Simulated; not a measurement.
# Ba2Zr2F12, r2SCAN: a self-consistent calculation at fixed positions

Program: an electronic-structure code (development build), plane waves with its own PAW datasets. The cell is strained, with displaced atoms. It was generated, and needn't be a real material.

## Input

Lengths are in Å, energies in eV and positions fractional. Keys for the starting density, mixing and convergence are left out.

```yaml
crystal:
  lattice:
    - [3.996166, 5.769107, 0.063816]
    - [3.951678, -5.739019, -0.048688]
    - [-0.010854, -0.054593, -5.600656]
  atoms:
    - { symbol: Ba, position: [0.256054, 0.771868, 0.577694] }
    - { symbol: Ba, position: [0.748642, 0.245615, 0.449518] }
    - { symbol: Zr, position: [0.267517, 0.270776, 0.009781] }
    - { symbol: Zr, position: [0.788777, 0.785654, 0.976572] }
    - { symbol: F, position: [0.433329, 0.56187, 0.849155] }
    - { symbol: F, position: [0.080338, 0.919031, 0.846829] }
    - { symbol: F, position: [0.564041, 0.431359, 0.171306] }
    - { symbol: F, position: [0.917856, 0.049752, 0.147719] }
    - { symbol: F, position: [0.663194, 0.920335, 0.747666] }
    - { symbol: F, position: [0.806258, 0.582777, 0.74859] }
    - { symbol: F, position: [0.934141, 0.683848, 0.206913] }
    - { symbol: F, position: [0.585939, 0.842446, 0.224896] }
    - { symbol: F, position: [0.323833, 0.08602, 0.227204] }
    - { symbol: F, position: [0.157233, 0.401694, 0.246665] }
    - { symbol: F, position: [0.074756, 0.336139, 0.753131] }
    - { symbol: F, position: [0.427821, 0.203678, 0.76619] }
kpoints:
  mp_grid: { grid: [3, 3, 3], shift: [0.0, 0.0, 0.5] }
magnetization:
  spin_polarized: false
scf:
  occupations: { method: fermi_dirac, width: 0.1416 }
  lower_state_search: "off"
hamiltonian:
  pseudopotentials: { kind: paw }
  xc: r2scan
basis:
  ecutwfc: 500
```

## Result

- Free energy: -30066.0004 eV per cell, -1879.1250 eV per atom (its zero depends on the PAW datasets)
- Energy extrapolated to zero smearing: -30066.0004 eV per cell
- Valence electrons: 128
- k-points at the start of the run: 14
- Spin: not polarised

Electrons near each atom are the smooth valence density's integral over a sphere (radii in Å: Ba 1.40, Zr 1.40, F 0.96). The spheres may overlap, only waves up to 11 Å⁻¹ are summed, and the values aren't ionic charges.

| Atom | Electrons |
|---|---|
| Ba 1 | 7.29 |
| Ba 2 | 7.29 |
| Zr 3 | 10.50 |
| Zr 4 | 10.61 |
| F 5 | 6.77 |
| F 6 | 6.80 |
| F 7 | 6.76 |
| F 8 | 6.81 |
| F 9 | 6.80 |
| F 10 | 6.79 |
| F 11 | 6.80 |
| F 12 | 6.74 |
| F 13 | 6.81 |
| F 14 | 6.79 |
| F 15 | 6.75 |
| F 16 | 6.79 |

Long-wave Fourier components of the smooth valence density, as its integral over the cell times exp(-iG·r), in electrons:

| h k l | d, Å | Re | Im |
|---|---|---|---|
| 1 0 0 | 6.563 | 0.08 | 0.39 |
| 0 1 0 | 6.516 | 1.72 | -0.50 |
| 1 -1 0 | 5.753 | 23.5 | -1.16 |
| 0 0 1 | 5.600 | 24.9 | 1.83 |
| 1 0 -1 | 4.290 | 0.38 | 0.10 |
| 0 1 1 | 4.264 | -3.82 | 0.01 |
| 0 1 -1 | 4.230 | 6.03 | 4.02 |
| 1 0 1 | 4.230 | 2.55 | -2.15 |
| 1 -1 -1 | 4.053 | 32.8 | -1.30 |
| 1 -1 1 | 3.974 | 33.6 | -1.60 |
| 1 1 0 | 3.974 | -19.8 | 6.86 |
| 2 -1 0 | 3.465 | -2.62 | 0.22 |
| 1 -2 0 | 3.444 | -2.97 | 1.61 |
| 2 0 0 | 3.281 | -4.97 | 1.76 |

This state isn't known to be the ground state.
